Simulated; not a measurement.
# Co2TaGa, r2SCANh: a self-consistent calculation at fixed positions

Program: an electronic-structure code (development build), plane waves with its own PAW datasets. The cell matches entry 1524886 of the Crystallography Open Database, at 0.985 times its volume per atom.

## Input

Lengths are in Å, energies in eV and positions fractional. Keys for the starting density, mixing and convergence are left out.

```yaml
crystal:
  lattice:
    - [0.0, 2.94643745, 2.94643745]
    - [2.94643745, 0.0, 2.94643745]
    - [2.94643745, 2.94643745, 0.0]
  atoms:
    - { symbol: Co, position: [0.25, 0.25, 0.25], spin: 3.0 }
    - { symbol: Co, position: [0.75, 0.75, 0.75], spin: 3.0 }
    - { symbol: Ta, position: [0.5, 0.5, 0.5], spin: 0.0 }
    - { symbol: Ga, position: [0.0, 0.0, 0.0], spin: 0.0 }
kpoints:
  mp_grid: { grid: [5, 5, 5], shift: [0, 0, 0] }
magnetization:
  spin_polarized: true
scf:
  occupations: { method: fermi_dirac }
hamiltonian:
  pseudopotentials: { kind: paw }
  xc: r2scanh
basis:
  ecutwfc: 500
```

## Result

- Free energy: -23994.6636 eV per cell, -5998.6659 eV per atom (its zero depends on the PAW datasets)
- Energy extrapolated to zero smearing: -23994.6590 eV per cell
- Valence electrons: 60
- k-points at the start of the run: 10
- Spin: collinear
- Total spin moment of the cell: about 2.0 μB

Electrons near each atom are the smooth valence density's integral over a sphere (radii in Å: Co 1.39, Ta 1.40, Ga 1.40). The spheres may overlap, only waves up to 11 Å⁻¹ are summed, and the values aren't ionic charges. The spin moments are the program's own, from other spheres that don't overlap.

| Atom | Electrons | Spin moment, μB |
|---|---|---|
| Co 1 | 17.23 | 1.28 |
| Co 2 | 17.23 | 1.28 |
| Ta 3 | 11.58 | -0.18 |
| Ga 4 | 12.65 | 0.00 |

Long-wave Fourier components of the smooth valence density, as the integral over the cell of the density times exp(-iG·r), in electrons:

| h k l | d, Å | Re | Im |
|---|---|---|---|
| 0 1 0 | 3.402 | 2.23 | 0.00 |
| 1 0 0 | 3.402 | 2.23 | 0.00 |
| 0 0 1 | 3.402 | 2.23 | 0.00 |
| 1 1 1 | 3.402 | 2.23 | 0.00 |
| 0 1 1 | 2.946 | -9.66 | 0.00 |
| 1 0 1 | 2.946 | -9.66 | 0.00 |
| 1 1 0 | 2.946 | -9.66 | 0.00 |
| 1 -1 0 | 2.083 | 30.6 | 0.00 |
| 0 1 -1 | 2.083 | 30.6 | 0.00 |
| 1 0 -1 | 2.083 | 30.6 | 0.00 |
| 1 1 2 | 2.083 | 30.6 | 0.00 |
| 1 2 1 | 2.083 | 30.6 | 0.00 |
| 2 1 1 | 2.083 | 30.6 | 0.00 |
| 1 -1 1 | 1.777 | 3.69 | 0.00 |

This state isn't known to be the ground state.
